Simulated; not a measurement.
# K2Sn2Sb2, PBE: a self-consistent calculation at fixed positions

Program: an electronic-structure code (development build), plane waves with its own PAW datasets. The cell is a slab in vacuum. It was generated, and needn't be a real material.

## Input

Lengths are in Å, energies in eV and positions fractional. Keys for the starting density, mixing and convergence are left out.

```yaml
crystal:
  lattice:
    - [4.486405, 0.0, 0.0]
    - [2.345744, -3.90669, 0.0]
    - [0.0, 0.0, 27.61263819]
  atoms:
    - { symbol: K, position: [0.280031, 0.343582, 0.30783006] }
    - { symbol: K, position: [0.500012, 0.684991, 0.53694182] }
    - { symbol: Sn, position: [0.889144, 0.959827, 0.44371525] }
    - { symbol: Sn, position: [0.959905, 0.91402, 0.69216994] }
    - { symbol: Sb, position: [0.22057, 0.292178, 0.63052539] }
    - { symbol: Sb, position: [0.625574, 0.695584, 0.40229359] }
kpoints:
  mp_grid: { grid: [5, 5, 1], shift: [0.0, 0.0, 0.0] }
magnetization:
  spin_polarized: false
scf:
  occupations: { method: gaussian, width: 0.1661 }
  lower_state_search: "off"
hamiltonian:
  pseudopotentials: { kind: paw }
  xc: pbe
efield:
  axis: 3
  dipole_correction: true
basis:
  ecutwfc: 420
```

## Result

- Free energy: -28092.3525 eV per cell, -4682.0588 eV per atom (its zero depends on the PAW datasets)
- Energy extrapolated to zero smearing: -28092.3220 eV per cell
- Valence electrons: 76
- k-points at the start of the run: 13
- Spin: not polarised

Electrons near each atom are the smooth valence density's integral over a sphere (radii in Å: K 1.40, Sn 1.40, Sb 1.40). The spheres may overlap, only waves up to 11 Å⁻¹ are summed, and the values aren't ionic charges.

| Atom | Electrons |
|---|---|
| K 1 | 7.81 |
| K 2 | 7.83 |
| Sn 3 | 12.40 |
| Sn 4 | 12.04 |
| Sb 5 | 13.02 |
| Sb 6 | 13.30 |

Long-wave Fourier components of the smooth valence density, as its integral over the cell times exp(-iG·r), in electrons:

| h k l | d, Å | Re | Im |
|---|---|---|---|
| 0 0 1 | 27.613 | -52.1 | 4.23 |
| 0 0 2 | 13.806 | 5.39 | 0.89 |
| 0 0 3 | 9.204 | 20.9 | -13.1 |
| 0 0 4 | 6.903 | -14.8 | 20.9 |
| 0 0 5 | 5.522 | 1.05 | -16.9 |
| 0 0 6 | 4.602 | -2.00 | 4.66 |
| 0 0 7 | 3.945 | 12.1 | 7.24 |
| 1 1 0 | 3.934 | -4.59 | 4.81 |
| 0 1 0 | 3.907 | 5.81 | 7.84 |
| 1 1 1 | 3.895 | -2.39 | 5.24 |
| 1 1 -1 | 3.895 | 7.14 | -2.64 |
| 0 1 1 | 3.868 | -0.02 | -1.72 |
| 0 1 -1 | 3.868 | -7.09 | -16.1 |
| 1 0 0 | 3.846 | 4.21 | -0.09 |

This state isn't known to be the ground state.
